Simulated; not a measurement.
# Mg2TlLi, RPBE: a self-consistent calculation at fixed positions

Program: an electronic-structure code (development build), plane waves with its own PAW datasets. The cell is strained, with displaced atoms. It was generated, and needn't be a real material.

## Input

Lengths are in Å, energies in eV and positions fractional. Keys for the starting density, mixing and convergence are left out.

```yaml
crystal:
  lattice:
    - [-0.013102, 3.410157, 3.399761]
    - [3.43298, 0.010168, 3.376491]
    - [3.464804, 3.418711, -0.021656]
  atoms:
    - { symbol: Mg, position: [0.261228, 0.245743, 0.262728] }
    - { symbol: Mg, position: [0.750169, 0.738097, 0.746823] }
    - { symbol: Tl, position: [0.013432, 0.9826, 0.006258] }
    - { symbol: Li, position: [0.514147, 0.497883, 0.507759] }
kpoints:
  mp_grid: { grid: [5, 5, 5], shift: [0.0, 0.0, 0.5] }
magnetization:
  spin_polarized: false
scf:
  occupations: { method: gaussian, width: 0.1707 }
  lower_state_search: "off"
hamiltonian:
  pseudopotentials: { kind: paw }
  xc: rpbe
basis:
  ecutwfc: 420
```

## Result

- Free energy: -15517.9847 eV per cell, -3879.4962 eV per atom (its zero depends on the PAW datasets)
- Energy extrapolated to zero smearing: -15517.9794 eV per cell
- Valence electrons: 36
- k-points at the start of the run: 63
- Spin: not polarised

Electrons near each atom are the smooth valence density's integral over a sphere (radii in Å: Mg 1.40, Tl 1.40, Li 1.40). The spheres may overlap, only waves up to 11 Å⁻¹ are summed, and the values aren't ionic charges.

| Atom | Electrons |
|---|---|
| Mg 1 | 8.91 |
| Mg 2 | 8.91 |
| Tl 3 | 11.46 |
| Li 4 | 2.63 |

Long-wave Fourier components of the smooth valence density, as its integral over the cell times exp(-iG·r), in electrons:

| h k l | d, Å | Re | Im |
|---|---|---|---|
| 0 0 1 | 3.974 | 5.97 | -0.22 |
| 1 0 0 | 3.961 | 6.19 | -0.54 |
| 1 1 1 | 3.941 | 8.48 | 0.12 |
| 0 1 0 | 3.925 | 6.28 | 0.92 |
| 0 1 1 | 3.455 | -5.02 | 0.17 |
| 1 0 1 | 3.409 | -5.08 | -0.27 |
| 1 1 0 | 3.399 | -5.07 | -0.18 |
| 1 0 -1 | 2.439 | 19.6 | -0.37 |
| 1 1 2 | 2.433 | 19.4 | -1.13 |
| 1 -1 0 | 2.420 | 19.4 | -2.26 |
| 2 1 1 | 2.408 | 19.2 | -1.49 |
| 1 2 1 | 2.407 | 19.3 | 0.75 |
| 0 1 -1 | 2.406 | 19.3 | 1.88 |
| 0 1 2 | 2.088 | 3.96 | 0.24 |

This state isn't known to be the ground state.
